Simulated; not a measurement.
# Ca4Se4, PBE: a self-consistent calculation at fixed positions

Program: an electronic-structure code (development build), plane waves with its own PAW datasets. The cell is strained, with displaced atoms. It was generated, and needn't be a real material.

## Input

Lengths are in Å, energies in eV and positions fractional. Keys for the starting density, mixing and convergence are left out.

```yaml
crystal:
  lattice:
    - [-3.006534, 3.01141, 6.014423]
    - [3.010344, -3.001245, 6.011245]
    - [3.008108, 3.005997, 0.003494]
  atoms:
    - { symbol: Ca, position: [0.966674, 0.037931, 0.966557] }
    - { symbol: Ca, position: [0.975385, 0.514704, 0.546379] }
    - { symbol: Ca, position: [0.50448, 0.998644, 0.498036] }
    - { symbol: Ca, position: [0.485958, 0.515412, 0.030026] }
    - { symbol: Se, position: [0.262533, 0.256745, 0.962342] }
    - { symbol: Se, position: [0.237786, 0.762749, 0.514121] }
    - { symbol: Se, position: [0.74975, 0.261315, 0.488746] }
    - { symbol: Se, position: [0.744989, 0.754847, 0.020456] }
kpoints:
  mp_grid: { grid: [3, 3, 4], shift: [0.5, 0.5, 0.5] }
magnetization:
  spin_polarized: false
scf:
  occupations: { method: fermi_dirac }
  lower_state_search: "off"
hamiltonian:
  pseudopotentials: { kind: paw }
  xc: pbe
basis:
  ecutwfc: 420
```

## Result

- Free energy: -29159.6168 eV per cell, -3644.9521 eV per atom (its zero depends on the PAW datasets)
- Energy extrapolated to zero smearing: -29159.6168 eV per cell
- Valence electrons: 104
- k-points at the start of the run: 18
- Spin: not polarised

Electrons near each atom are the smooth valence density's integral over a sphere (radii in Å: Ca 1.40, Se 1.40). The spheres may overlap, only waves up to 11 Å⁻¹ are summed, and the values aren't ionic charges.

| Atom | Electrons |
|---|---|
| Ca 1 | 8.41 |
| Ca 2 | 8.40 |
| Ca 3 | 8.40 |
| Ca 4 | 8.40 |
| Se 5 | 15.10 |
| Se 6 | 15.09 |
| Se 7 | 15.17 |
| Se 8 | 15.15 |

Long-wave Fourier components of the smooth valence density, as its integral over the cell times exp(-iG·r), in electrons:

| h k l | d, Å | Re | Im |
|---|---|---|---|
| 1 0 0 | 6.947 | -0.78 | 2.57 |
| 0 1 0 | 6.942 | -0.21 | -0.32 |
| 1 1 0 | 6.013 | 0.08 | 0.02 |
| 1 -1 0 | 4.253 | -0.43 | 0.23 |
| 0 0 1 | 4.253 | -0.38 | 3.76 |
| 0 1 1 | 3.629 | 2.05 | -0.64 |
| 1 0 1 | 3.628 | 3.69 | 4.17 |
| 2 1 0 | 3.627 | 4.65 | -1.28 |
| 1 0 -1 | 3.626 | -7.78 | -4.51 |
| 1 2 0 | 3.625 | 0.75 | -1.25 |
| 0 1 -1 | 3.624 | -3.49 | -1.76 |
| 1 1 1 | 3.475 | -23.1 | -0.34 |
| 2 0 0 | 3.474 | -23.5 | 4.50 |
| 0 2 0 | 3.471 | -23.5 | 0.21 |

This state isn't known to be the ground state.
